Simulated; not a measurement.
# H2CrRu3Zr3, a composed functional: a self-consistent calculation at fixed positions

Program: an electronic-structure code (development build), plane waves with its own PAW datasets. The cell is a stack of two films. It was generated, and needn't be a real material.

## Input

Lengths are in Å, energies in eV and positions fractional. Keys for the starting density, mixing and convergence are left out.

```yaml
crystal:
  lattice:
    - [3.086018, -0.016199, 0.020787]
    - [-0.016199, 3.090316, -0.024549]
    - [0.096531, -0.114003, 14.203058]
  atoms:
    - { symbol: H, position: [0.819506, 0.405259, 0.081058] }
    - { symbol: H, position: [0.297698, 0.914978, 0.085492] }
    - { symbol: Cr, position: [0.299997, 0.442826, 0.026409], spin: 3.0 }
    - { symbol: Ru, position: [0.201448, 0.434295, 0.213706], spin: 2.0 }
    - { symbol: Ru, position: [0.239675, 0.441291, 0.510447], spin: 2.0 }
    - { symbol: Ru, position: [0.22005, 0.457163, 0.763469], spin: 2.0 }
    - { symbol: Zr, position: [0.755348, 0.050361, 0.363439] }
    - { symbol: Zr, position: [0.776547, 0.968173, 0.635258] }
    - { symbol: Zr, position: [0.819176, 0.967985, 0.912491] }
kpoints:
  mp_grid: { grid: [6, 6, 2], shift: [0.5, 0.5, 0.0] }
magnetization:
  spin_polarized: true
scf:
  occupations: { method: fermi_dirac }
hamiltonian:
  pseudopotentials: { kind: paw }
  xc: { exchange: r2scan, correlation: pbe }
basis:
  ecutwfc: 500
```

## Result

- Free energy: -33666.8078 eV per cell, -3740.7564 eV per atom (its zero depends on the PAW datasets)
- Energy extrapolated to zero smearing: -33666.7136 eV per cell
- Valence electrons: 100
- k-points at the start of the run: 36
- Spin: collinear
- Total spin moment of the cell: about 2.8 μB

Electrons near each atom are the smooth valence density's integral over a sphere (radii in Å: H 0.66, Cr 1.40, Ru 1.40, Zr 1.40). The spheres may overlap, only waves up to 11 Å⁻¹ are summed, and the values aren't ionic charges. The spin moments are the program's own, from other spheres that don't overlap.

| Atom | Electrons | Spin moment, μB |
|---|---|---|
| H 1 | 0.71 | -0.02 |
| H 2 | 0.69 | -0.02 |
| Cr 3 | 13.84 | 1.60 |
| Ru 4 | 14.84 | 0.81 |
| Ru 5 | 15.17 | 0.05 |
| Ru 6 | 15.11 | 0.17 |
| Zr 7 | 9.97 | -0.18 |
| Zr 8 | 10.20 | -0.02 |
| Zr 9 | 10.18 | -0.20 |

Long-wave Fourier components of the smooth valence density, as its integral over the cell times exp(-iG·r), in electrons:

| h k l | d, Å | Re | Im |
|---|---|---|---|
| 0 0 1 | 14.201 | -0.85 | 4.12 |
| 0 0 2 | 7.100 | 2.04 | -2.45 |
| 0 0 3 | 4.734 | 0.10 | 1.65 |
| 0 0 4 | 3.550 | 17.8 | -0.04 |
| 0 1 0 | 3.090 | -19.2 | -13.1 |
| 1 0 0 | 3.086 | 6.48 | -20.7 |
| 0 1 -1 | 3.029 | -0.56 | -2.73 |
| 1 0 1 | 3.024 | -4.41 | -3.84 |
| 0 1 1 | 3.009 | -9.42 | 3.90 |
| 1 0 -1 | 3.007 | 1.82 | -6.56 |
| 0 1 -2 | 2.850 | 1.59 | -10.6 |
| 1 0 2 | 2.844 | -16.1 | 1.46 |
| 0 0 5 | 2.840 | 7.85 | 2.37 |
| 0 1 2 | 2.817 | -0.14 | 10.5 |

This state isn't known to be the ground state.
